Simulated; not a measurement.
# Ag2InLa, a composed functional: a self-consistent calculation at fixed positions

Program: an electronic-structure code (development build), plane waves with its own PAW datasets. The cell matches entry 1509645 of the Crystallography Open Database, at 1.036 times its volume per atom.

## Input

Lengths are in Å, energies in eV and positions fractional. Keys for the starting density, mixing and convergence are left out.

```yaml
crystal:
  lattice:
    - [0.0, 3.619991, 3.619991]
    - [3.619991, 0.0, 3.619991]
    - [3.619991, 3.619991, 0.0]
  atoms:
    - { symbol: Ag, position: [0.25, 0.25, 0.25] }
    - { symbol: Ag, position: [0.75, 0.75, 0.75] }
    - { symbol: In, position: [0.0, 0.0, 0.0] }
    - { symbol: La, position: [0.5, 0.5, 0.5] }
kpoints:
  mp_grid: { grid: [4, 4, 4], shift: [0.0, 0.0, 0.0] }
magnetization:
  spin_polarized: false
scf:
  occupations: { method: fermi_dirac }
  lower_state_search: "off"
hamiltonian:
  pseudopotentials: { kind: paw }
  xc: { exchange: { rpbe: 0.64, slater: 0.36 }, correlation: pbe }
basis:
  ecutwfc: 420
```

## Result

- Free energy: -26761.9075 eV per cell, -6690.4769 eV per atom (its zero depends on the PAW datasets)
- Energy extrapolated to zero smearing: -26761.8707 eV per cell
- Valence electrons: 62
- k-points at the start of the run: 8
- Spin: not polarised

Electrons near each atom are the smooth valence density's integral over a sphere (radii in Å: Ag 1.40, In 1.40, La 1.40). The spheres may overlap, only waves up to 11 Å⁻¹ are summed, and the values aren't ionic charges.

| Atom | Electrons |
|---|---|
| Ag 1 | 18.05 |
| Ag 2 | 18.05 |
| In 3 | 11.39 |
| La 4 | 8.22 |

Long-wave Fourier components of the smooth valence density, as its integral over the cell times exp(-iG·r), in electrons:

| h k l | d, Å | Re | Im |
|---|---|---|---|
| 1 1 1 | 4.180 | 3.36 | 0.00 |
| 0 0 1 | 4.180 | 3.36 | 0.00 |
| 0 1 0 | 4.180 | 3.36 | 0.00 |
| 1 0 0 | 4.180 | 3.36 | 0.00 |
| 0 1 1 | 3.620 | -14.4 | 0.00 |
| 1 0 1 | 3.620 | -14.4 | 0.00 |
| 1 1 0 | 3.620 | -14.4 | 0.00 |
| 1 2 1 | 2.560 | 31.4 | 0.00 |
| 2 1 1 | 2.560 | 31.4 | 0.00 |
| 1 1 2 | 2.560 | 31.4 | 0.00 |
| 1 -1 0 | 2.560 | 31.4 | 0.00 |
| 0 1 -1 | 2.560 | 31.4 | 0.00 |
| 1 0 -1 | 2.560 | 31.4 | 0.00 |
| 0 2 1 | 2.183 | 3.39 | 0.00 |

This state isn't known to be the ground state.
